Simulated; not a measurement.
# F2Cl2Hf2, r2SCAN: a self-consistent calculation at fixed positions

Program: an electronic-structure code (development build), plane waves with its own PAW datasets. The cell is disordered. It was generated, and needn't be a real material.

## Input

Lengths are in Å, energies in eV and positions fractional. Keys for the starting density, mixing and convergence are left out.

```yaml
crystal:
  lattice:
    - [5.310037, -0.418054, 0.016422]
    - [0.384228, 5.055455, 0.256975]
    - [0.184572, -0.512397, 4.912673]
  atoms:
    - { symbol: F, position: [0.240693, 0.613795, 0.345441] }
    - { symbol: F, position: [0.936691, 0.535085, 0.554042] }
    - { symbol: Cl, position: [0.604256, 0.450353, 0.163158] }
    - { symbol: Cl, position: [0.251792, 0.515751, 0.838727] }
    - { symbol: Hf, position: [0.000107, 0.012656, 0.102963] }
    - { symbol: Hf, position: [0.507011, 0.005928, 0.610371] }
kpoints:
  mp_grid: { grid: [4, 4, 4], shift: [0.0, 0.0, 0.0] }
magnetization:
  spin_polarized: false
scf:
  occupations: { method: tetrahedron }
  lower_state_search: "off"
hamiltonian:
  pseudopotentials: { kind: paw }
  xc: r2scan
basis:
  ecutwfc: 500
```

## Result

- Free energy: -35246.5113 eV per cell, -5874.4185 eV per atom (its zero depends on the PAW datasets)
- Valence electrons: 80
- k-points at the start of the run: 36
- Spin: not polarised

Electrons near each atom are the smooth valence density's integral over a sphere (radii in Å: F 0.96, Cl 1.28, Hf 1.40). The spheres may overlap, only waves up to 11 Å⁻¹ are summed, and the values aren't ionic charges.

| Atom | Electrons |
|---|---|
| F 1 | 6.67 |
| F 2 | 6.62 |
| Cl 3 | 6.13 |
| Cl 4 | 6.16 |
| Hf 5 | 23.38 |
| Hf 6 | 23.38 |

Long-wave Fourier components of the smooth valence density, as its integral over the cell times exp(-iG·r), in electrons:

| h k l | d, Å | Re | Im |
|---|---|---|---|
| 1 0 0 | 5.320 | 1.99 | -5.10 |
| 0 1 0 | 5.070 | 21.6 | 1.99 |
| 0 0 1 | 4.931 | -3.47 | -2.39 |
| 1 0 1 | 3.707 | 22.6 | -19.8 |
| 1 -1 0 | 3.671 | -7.11 | 3.15 |
| 1 1 0 | 3.670 | 2.37 | 6.59 |
| 0 1 -1 | 3.627 | 3.41 | -7.02 |
| 1 0 -1 | 3.532 | 22.6 | 18.5 |
| 0 1 1 | 3.450 | 5.07 | -2.13 |
| 1 -1 1 | 3.048 | 34.1 | -19.6 |
| 1 1 -1 | 2.948 | 33.2 | 25.6 |
| 1 1 1 | 2.940 | 30.1 | -30.6 |
| 1 -1 -1 | 2.851 | 33.1 | 22.7 |
| 2 0 0 | 2.660 | 27.5 | -0.88 |

This state isn't known to be the ground state.
